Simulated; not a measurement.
# Nd2Zn2, PBE: a self-consistent calculation at fixed positions

Program: an electronic-structure code (development build), plane waves with its own PAW datasets. The cell is strained, with displaced atoms. It was generated, and needn't be a real material.

## Input

Lengths are in Å, energies in eV and positions fractional. Keys for the starting density, mixing and convergence are left out.

```yaml
crystal:
  lattice:
    - [7.228811, 0.027307, 0.008401]
    - [0.013654, 3.603872, -0.006276]
    - [0.004201, -0.006276, 3.603599]
  atoms:
    - { symbol: Nd, position: [0.005999, 0.996184, 0.997161] }
    - { symbol: Nd, position: [0.493755, 0.995971, 0.00194] }
    - { symbol: Zn, position: [0.252337, 0.488815, 0.501726] }
    - { symbol: Zn, position: [0.738711, 0.485983, 0.512705] }
kpoints:
  mp_grid: { grid: [3, 5, 5], shift: [0.5, 0.0, 0.0] }
magnetization:
  spin_polarized: false
scf:
  occupations: { method: fermi_dirac }
  lower_state_search: "off"
hamiltonian:
  pseudopotentials: { kind: paw }
  xc: pbe
basis:
  ecutwfc: 420
```

## Result

- Free energy: -21298.0572 eV per cell, -5324.5143 eV per atom (its zero depends on the PAW datasets)
- Energy extrapolated to zero smearing: -21297.4683 eV per cell
- Valence electrons: 52
- k-points at the start of the run: 38
- Spin: not polarised

Electrons near each atom are the smooth valence density's integral over a sphere (radii in Å: Nd 1.40, Zn 1.40). The spheres may overlap, only waves up to 11 Å⁻¹ are summed, and the values aren't ionic charges.

| Atom | Electrons |
|---|---|
| Nd 1 | 11.63 |
| Nd 2 | 11.65 |
| Zn 3 | 11.26 |
| Zn 4 | 11.20 |

Long-wave Fourier components of the smooth valence density, as its integral over the cell times exp(-iG·r), in electrons:

| h k l | d, Å | Re | Im |
|---|---|---|---|
| 1 0 0 | 7.229 | -0.96 | -0.96 |
| 2 0 0 | 3.614 | -2.51 | -1.03 |
| 0 1 0 | 3.604 | -2.53 | -1.08 |
| 0 0 1 | 3.604 | -2.56 | 0.90 |
| 1 1 0 | 3.235 | 0.92 | -0.46 |
| 1 0 1 | 3.228 | 0.14 | -0.34 |
| 1 0 -1 | 3.222 | 1.35 | -0.66 |
| 1 -1 0 | 3.216 | 0.58 | -0.57 |
| 2 1 0 | 2.562 | 25.4 | 2.33 |
| 2 0 1 | 2.555 | 25.6 | 0.21 |
| 0 1 -1 | 2.553 | 25.5 | 2.12 |
| 2 0 -1 | 2.549 | 25.3 | 1.52 |
| 0 1 1 | 2.544 | 25.5 | 0.80 |
| 2 -1 0 | 2.542 | 25.4 | -0.58 |

This state isn't known to be the ground state.
